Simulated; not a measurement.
# Cu2O4Ga2, r2SCAN with spin-orbit coupling: a self-consistent calculation at fixed positions

Program: an electronic-structure code (development build), plane waves with its own PAW datasets. The cell is strained, with displaced atoms. It was generated, and needn't be a real material.

## Input

Lengths are in Å, energies in eV and positions fractional. Keys for the starting density, mixing and convergence are left out.

```yaml
crystal:
  lattice:
    - [1.514185, 2.653418, -0.010203]
    - [-1.525428, 2.659909, -0.013533]
    - [0.012652, -0.052072, 11.590633]
  atoms:
    - { symbol: Cu, position: [0.322067, 0.359205, 0.256827], spin: 1, spin_axis: [0.00109, -0.00449, 0.99999] }
    - { symbol: Cu, position: [0.676687, 0.625548, 0.765463], spin: 1, spin_axis: [0.00109, -0.00449, 0.99999] }
    - { symbol: O, position: [0.36783, 0.329114, 0.084448] }
    - { symbol: O, position: [0.626031, 0.718222, 0.59891] }
    - { symbol: O, position: [0.272626, 0.333681, 0.411122] }
    - { symbol: O, position: [0.646763, 0.649527, 0.9048] }
    - { symbol: Ga, position: [0.025998, 0.928854, 0.992939] }
    - { symbol: Ga, position: [0.049783, 0.998317, 0.497804] }
kpoints:
  mp_grid: { grid: [7, 7, 2], shift: [0.0, 0.5, 0.0] }
magnetization:
  noncollinear: true
  spin_orbit: true
scf:
  occupations: { method: cold, width: 0.0937 }
hamiltonian:
  pseudopotentials: { kind: paw_fr }
  xc: r2scan
basis:
  ecutwfc: 500
```

## Result

- Free energy: -23108.8450 eV per cell, -2888.6056 eV per atom (its zero depends on the PAW datasets)
- Energy extrapolated to zero smearing: -23108.8450 eV per cell
- Valence electrons: 88
- k-points at the start of the run: 98
- Spin: spinor wavefunctions, with every site's spin moment under 0.01 μB

Electrons near each atom are the smooth valence density's integral over a sphere (radii in Å: Cu 1.40, O 0.95, Ga 1.40). The spheres may overlap, only waves up to 11 Å⁻¹ are summed, and the values aren't ionic charges.

| Atom | Electrons |
|---|---|
| Cu 1 | 18.78 |
| Cu 2 | 19.53 |
| O 3 | 5.72 |
| O 4 | 5.70 |
| O 5 | 5.81 |
| O 6 | 5.94 |
| Ga 7 | 12.66 |
| Ga 8 | 12.71 |

Long-wave Fourier components of the smooth valence density, as the integral over the cell of the density times exp(-iG·r), in electrons:

| h k l | d, Å | Re | Im |
|---|---|---|---|
| 0 0 1 | 11.590 | 1.15 | 0.98 |
| 0 0 2 | 5.795 | -2.80 | 6.16 |
| 0 0 3 | 3.863 | -1.85 | 1.15 |
| 0 0 4 | 2.898 | 33.3 | -5.92 |
| 1 1 0 | 2.657 | -2.14 | -1.59 |
| 0 1 0 | 2.643 | -9.59 | 2.99 |
| 1 0 0 | 2.634 | -4.52 | -4.89 |
| 1 1 -1 | 2.595 | -29.9 | 1.72 |
| 1 1 1 | 2.584 | 34.5 | 5.64 |
| 0 1 -1 | 2.581 | 25.2 | 4.71 |
| 0 1 1 | 2.574 | -30.4 | 3.82 |
| 1 0 -1 | 2.570 | 29.5 | 5.21 |
| 1 0 1 | 2.567 | -32.7 | 2.88 |
| 1 1 -2 | 2.423 | 19.1 | 1.61 |

This state isn't known to be the ground state.
